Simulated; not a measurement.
# YSi12, a composed functional: a self-consistent calculation at fixed positions

Program: an electronic-structure code (development build), plane waves with its own PAW datasets. The cell is a slab in vacuum. It was generated, and needn't be a real material.

## Input

Lengths are in Å, energies in eV and positions fractional. Keys for the starting density, mixing and convergence are left out.

```yaml
crystal:
  lattice:
    - [9.244877, 0.0, 0.0]
    - [0.056773, 6.550771, 0.0]
    - [0.0, 0.0, 15.208121]
  atoms:
    - { symbol: "Y", position: [0.923141, 0.915504, 0.039214] }
    - { symbol: Si, position: [0.095723, 0.584884, 0.169038] }
    - { symbol: Si, position: [0.928515, 0.390176, 0.102482] }
    - { symbol: Si, position: [0.749544, 0.59731, 0.165335] }
    - { symbol: Si, position: [0.411099, 0.268711, 0.035321] }
    - { symbol: Si, position: [0.24285, 0.747543, 0.113006] }
    - { symbol: Si, position: [0.428293, 0.556734, 0.032909] }
    - { symbol: Si, position: [0.598899, 0.753723, 0.09665] }
    - { symbol: Si, position: [0.422511, 0.918991, 0.179391] }
    - { symbol: Si, position: [0.261861, 0.091771, 0.115902] }
    - { symbol: Si, position: [0.593342, 0.096433, 0.116714] }
    - { symbol: Si, position: [0.747867, 0.24636, 0.182116] }
    - { symbol: Si, position: [0.092578, 0.246525, 0.184364] }
kpoints:
  mp_grid: { grid: [2, 3, 1], shift: [0.0, 0.5, 0.0] }
magnetization:
  spin_polarized: false
scf:
  occupations: { method: fermi_dirac, width: 0.0247 }
  lower_state_search: "off"
hamiltonian:
  pseudopotentials: { kind: paw }
  xc: { exchange: r2scan, correlation: pbesol }
basis:
  ecutwfc: 500
```

## Result

- Free energy: -11544.9092 eV per cell, -888.0699 eV per atom (its zero depends on the PAW datasets)
- Energy extrapolated to zero smearing: -11544.8993 eV per cell
- Valence electrons: 59
- k-points at the start of the run: 4
- Spin: not polarised

Electrons near each atom are the smooth valence density's integral over a sphere (radii in Å: Y 1.40, Si 1.40). The spheres may overlap, only waves up to 11 Å⁻¹ are summed, and the values aren't ionic charges.

| Atom | Electrons |
|---|---|
| Y 1 | 8.60 |
| Si 2 | 3.87 |
| Si 3 | 3.81 |
| Si 4 | 3.67 |
| Si 5 | 3.91 |
| Si 6 | 4.00 |
| Si 7 | 3.78 |
| Si 8 | 3.98 |
| Si 9 | 3.97 |
| Si 10 | 4.09 |
| Si 11 | 3.98 |
| Si 12 | 3.72 |
| Si 13 | 3.73 |

Long-wave Fourier components of the smooth valence density, as its integral over the cell times exp(-iG·r), in electrons:

| h k l | d, Å | Re | Im |
|---|---|---|---|
| 0 0 1 | 15.208 | 40.8 | -33.4 |
| 1 0 0 | 9.245 | 2.34 | 1.05 |
| 1 0 1 | 7.900 | 1.94 | -0.63 |
| 1 0 -1 | 7.900 | 1.01 | 2.41 |
| 0 0 2 | 7.604 | 7.68 | -36.3 |
| 0 1 0 | 6.551 | 4.51 | 1.70 |
| 0 1 1 | 6.016 | 4.06 | 1.33 |
| 0 1 -1 | 6.016 | 4.72 | 3.98 |
| 1 0 2 | 5.873 | 0.99 | -0.55 |
| 1 0 -2 | 5.873 | -0.13 | 2.06 |
| 1 1 0 | 5.367 | 0.13 | 1.06 |
| 1 -1 0 | 5.323 | 1.15 | 0.21 |
| 0 0 3 | 5.069 | -8.16 | -17.7 |
| 1 1 1 | 5.061 | -1.62 | 6.44 |

This state isn't known to be the ground state.
